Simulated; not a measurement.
# Cu4Ni4Sb8, r2SCAN: a self-consistent calculation at fixed positions

Program: an electronic-structure code (development build), plane waves with its own PAW datasets. The cell is a slab in vacuum. It was generated, and needn't be a real material.

## Input

Lengths are in Å, energies in eV and positions fractional. Keys for the starting density, mixing and convergence are left out.

```yaml
crystal:
  lattice:
    - [3.951345, 0.0, 0.0]
    - [-0.000994, 8.483594, 0.0]
    - [0.0, 0.0, 21.031472]
  atoms:
    - { symbol: Cu, position: [0.813738, 0.846244, 0.051225] }
    - { symbol: Cu, position: [0.230083, 0.512884, 0.146153] }
    - { symbol: Cu, position: [0.760915, 0.185886, 0.249676] }
    - { symbol: Cu, position: [0.26767, 0.861642, 0.345047] }
    - { symbol: Ni, position: [0.245791, 0.331615, 0.054581] }
    - { symbol: Ni, position: [0.769329, 0.016692, 0.139555] }
    - { symbol: Ni, position: [0.249258, 0.705685, 0.244371] }
    - { symbol: Ni, position: [0.70604, 0.381707, 0.335089] }
    - { symbol: Sb, position: [0.751266, 0.143974, 0.038004] }
    - { symbol: Sb, position: [0.238962, 0.83115, 0.134235] }
    - { symbol: Sb, position: [0.80563, 0.50148, 0.2316] }
    - { symbol: Sb, position: [0.245384, 0.169279, 0.332509] }
    - { symbol: Sb, position: [0.76569, 0.546091, 0.053378] }
    - { symbol: Sb, position: [0.251232, 0.194164, 0.153439] }
    - { symbol: Sb, position: [0.697903, 0.869115, 0.258752] }
    - { symbol: Sb, position: [0.285482, 0.5645, 0.342069] }
kpoints:
  mp_grid: { grid: [5, 2, 1], shift: [0.0, 0.5, 0.0] }
magnetization:
  spin_polarized: false
scf:
  occupations: { method: fermi_dirac }
  lower_state_search: "off"
hamiltonian:
  pseudopotentials: { kind: paw }
  xc: r2scan
basis:
  ecutwfc: 500
```

## Result

- Free energy: -101895.9197 eV per cell, -6368.4950 eV per atom (its zero depends on the PAW datasets)
- Energy extrapolated to zero smearing: -101895.7915 eV per cell
- Valence electrons: 268
- k-points at the start of the run: 5
- Spin: not polarised

Electrons near each atom are the smooth valence density's integral over a sphere (radii in Å: Cu 1.40, Ni 1.38, Sb 1.40). The spheres may overlap, only waves up to 11 Å⁻¹ are summed, and the values aren't ionic charges.

| Atom | Electrons |
|---|---|
| Cu 1 | 18.68 |
| Cu 2 | 18.73 |
| Cu 3 | 18.67 |
| Cu 4 | 18.55 |
| Ni 5 | 17.85 |
| Ni 6 | 18.23 |
| Ni 7 | 18.35 |
| Ni 8 | 17.95 |
| Sb 9 | 13.26 |
| Sb 10 | 13.31 |
| Sb 11 | 13.28 |
| Sb 12 | 13.16 |
| Sb 13 | 13.10 |
| Sb 14 | 13.28 |
| Sb 15 | 13.30 |
| Sb 16 | 13.35 |

Long-wave Fourier components of the smooth valence density, as the integral over the cell of the density times exp(-iG·r), in electrons:

| h k l | d, Å | Re | Im |
|---|---|---|---|
| 0 0 1 | 21.032 | 70.7 | -195 |
| 0 0 2 | 10.516 | -54.6 | -45.2 |
| 0 1 0 | 8.484 | -1.26 | -2.55 |
| 0 1 1 | 7.868 | 8.02 | -3.10 |
| 0 1 -1 | 7.868 | 3.83 | -7.32 |
| 0 0 3 | 7.011 | 37.6 | -21.3 |
| 0 1 2 | 6.603 | 2.32 | -16.4 |
| 0 1 -2 | 6.603 | 4.08 | -0.03 |
| 0 1 3 | 5.404 | -12.9 | -9.68 |
| 0 1 -3 | 5.404 | -0.55 | -3.14 |
| 0 0 4 | 5.258 | -12.6 | -69.1 |
| 0 1 4 | 4.469 | -9.27 | 3.90 |
| 0 1 -4 | 4.469 | 2.21 | -0.77 |
| 0 2 0 | 4.242 | -3.97 | 12.9 |

This state isn't known to be the ground state. Spin polarisation was switched off, and a magnetic state may lie much lower.
